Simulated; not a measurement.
# Ag5Ba2LaS5, LDA: a self-consistent calculation at fixed positions

Program: an electronic-structure code (development build), plane waves with its own PAW datasets. The cell is a crystal's, with a point defect. It was generated, and needn't be a real material.

## Input

Lengths are in Å, energies in eV and positions fractional. Keys for the starting density, mixing and convergence are left out.

```yaml
crystal:
  lattice:
    - [0.005545, 4.208853, -0.029811]
    - [6.815042, -2.095308, 9.1e-05]
    - [0.945553, 0.079997, -11.305641]
  atoms:
    - { symbol: Ag, position: [0.016727, 0.041282, 0.751433] }
    - { symbol: Ag, position: [0.973727, 0.95992, 0.25183] }
    - { symbol: Ag, position: [0.993304, 0.002368, 0.002817] }
    - { symbol: Ba, position: [0.258782, 0.504165, 0.291569] }
    - { symbol: Ba, position: [0.737724, 0.499797, 0.710583] }
    - { symbol: La, position: [0.487634, 5.9e-05, 0.496874] }
    - { symbol: S, position: [0.156521, 0.316436, 0.898253] }
    - { symbol: S, position: [0.143014, 0.26139, 0.557681] }
    - { symbol: S, position: [0.863865, 0.730704, 0.450437] }
    - { symbol: Ag, position: [0.355802, 0.698912, 0.96983] }
    - { symbol: Ag, position: [0.639419, 0.298115, 0.030684] }
    - { symbol: S, position: [0.403996, 0.831233, 0.742764] }
    - { symbol: S, position: [0.564826, 0.171636, 0.258061] }
kpoints:
  mp_grid: { grid: [5, 3, 2], shift: [0.5, 0.5, 0.5] }
magnetization:
  spin_polarized: false
scf:
  occupations: { method: gaussian, width: 0.0146 }
  lower_state_search: "off"
hamiltonian:
  pseudopotentials: { kind: paw }
  xc: lda
basis:
  ecutwfc: 420
```

## Result

- Free energy: -59286.0086 eV per cell, -4560.4622 eV per atom (its zero depends on the PAW datasets)
- Energy extrapolated to zero smearing: -59286.0086 eV per cell
- Valence electrons: 156
- k-points at the start of the run: 15
- Spin: not polarised

Electrons near each atom are the smooth valence density's integral over a sphere (radii in Å: Ag 1.40, Ba 1.40, La 1.40, S 1.32). The spheres may overlap, only waves up to 11 Å⁻¹ are summed, and the values aren't ionic charges.

| Atom | Electrons |
|---|---|
| Ag 1 | 18.12 |
| Ag 2 | 18.05 |
| Ag 3 | 18.07 |
| Ba 4 | 7.33 |
| Ba 5 | 7.36 |
| La 6 | 8.22 |
| S 7 | 5.37 |
| S 8 | 5.35 |
| S 9 | 5.33 |
| Ag 10 | 17.89 |
| Ag 11 | 17.99 |
| S 12 | 5.33 |
| S 13 | 5.33 |

Long-wave Fourier components of the smooth valence density, as its integral over the cell times exp(-iG·r), in electrons:

| h k l | d, Å | Re | Im |
|---|---|---|---|
| 0 0 1 | 11.303 | 33.1 | 3.15 |
| 0 1 0 | 6.793 | 35.4 | -4.98 |
| 0 1 1 | 6.055 | 1.22 | -5.71 |
| 0 0 2 | 5.651 | 9.45 | 4.65 |
| 0 1 -1 | 5.614 | 1.48 | -2.24 |
| 0 1 2 | 4.539 | -23.8 | -2.72 |
| 0 1 -2 | 4.173 | -0.46 | 0.58 |
| 1 0 0 | 4.022 | 19.5 | -3.16 |
| 1 -1 0 | 4.018 | 23.9 | 3.53 |
| 1 0 1 | 3.836 | 5.79 | 0.06 |
| 1 -1 -1 | 3.800 | 7.40 | 3.03 |
| 1 -1 1 | 3.772 | -4.93 | 4.71 |
| 0 0 3 | 3.768 | 36.0 | 2.13 |
| 1 0 -1 | 3.744 | -6.33 | -2.97 |

This state isn't known to be the ground state.
